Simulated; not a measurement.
# Sn2As4Zn2, a composed functional: a self-consistent calculation at fixed positions

Program: an electronic-structure code (development build), plane waves with its own PAW datasets. The cell matches entry 2310651 of the Crystallography Open Database, at 1.029 times its volume per atom.

## Input

Lengths are in Å, energies in eV and positions fractional. Keys for the starting density, mixing and convergence are left out.

```yaml
crystal:
  lattice:
    - [0.0, 5.907777, 0.0]
    - [5.907777, 0.0, 0.0]
    - [2.953888, 2.953888, -5.907777]
  atoms:
    - { symbol: Sn, position: [0.5, 0.5, 0.0] }
    - { symbol: Sn, position: [0.25, 0.75, 0.5] }
    - { symbol: As, position: [0.375, 0.362, 0.75] }
    - { symbol: As, position: [0.638, 0.125, 0.25] }
    - { symbol: As, position: [0.875, 0.888, 0.75] }
    - { symbol: As, position: [0.112, 0.625, 0.25] }
    - { symbol: Zn, position: [0.0, 0.0, 0.0] }
    - { symbol: Zn, position: [0.75, 0.25, 0.5] }
kpoints:
  mp_grid: { grid: [2, 2, 2], shift: [0, 0, 0] }
magnetization:
  spin_polarized: false
scf:
  occupations: { method: methfessel_paxton, width: 0.0149 }
hamiltonian:
  pseudopotentials: { kind: paw }
  xc:
    exchange: hjs_pbesol
    correlation: pbesol
    exx: { coeff: 0.261, omega: 0.191 }
basis:
  ecutwfc: 420
```

## Result

The hybrid ran on the mesh above. Its free energy and density were then corrected to a 4×4×3 mesh, by adding the change that a PBEsol run showed between the two meshes.

- Free energy: -37844.4468 eV per cell, -4730.5559 eV per atom (its zero depends on the PAW datasets)
- Valence electrons: 112
- k-points at the start of the run: 4
- Spin: not polarised

Electrons near each atom are the smooth valence density's integral over a sphere (radii in Å: Sn 1.40, As 1.40, Zn 1.40). The spheres may overlap, only waves up to 11 Å⁻¹ are summed, and the values aren't ionic charges.

| Atom | Electrons |
|---|---|
| Sn 1 | 12.31 |
| Sn 2 | 12.31 |
| As 3 | 14.17 |
| As 4 | 14.17 |
| As 5 | 14.17 |
| As 6 | 14.17 |
| Zn 7 | 11.26 |
| Zn 8 | 11.26 |

Long-wave Fourier components of the smooth valence density, as its integral over the cell times exp(-iG·r), in electrons:

| h k l | d, Å | Re | Im |
|---|---|---|---|
| 1 0 1 | 5.284 | 0.66 | -0.66 |
| 0 1 0 | 5.284 | 0.66 | -0.66 |
| 0 1 1 | 5.284 | 0.66 | 0.66 |
| 1 0 0 | 5.284 | 0.66 | 0.66 |
| 1 1 0 | 3.411 | 35.9 | 43.5 |
| 1 1 2 | 3.411 | 35.9 | -43.5 |
| 1 -1 1 | 3.411 | 35.9 | 43.5 |
| 1 -1 -1 | 3.411 | 35.9 | -43.5 |
| 1 0 2 | 3.277 | -1.04 | -1.04 |
| 0 1 2 | 3.277 | -1.04 | 1.04 |
| 0 1 -1 | 3.277 | -1.04 | -1.04 |
| 1 0 -1 | 3.277 | -1.04 | 1.04 |
| 0 0 2 | 2.954 | -6.99 | 0.00 |
| 0 2 1 | 2.954 | -6.81 | 0.00 |

This state isn't known to be the ground state.
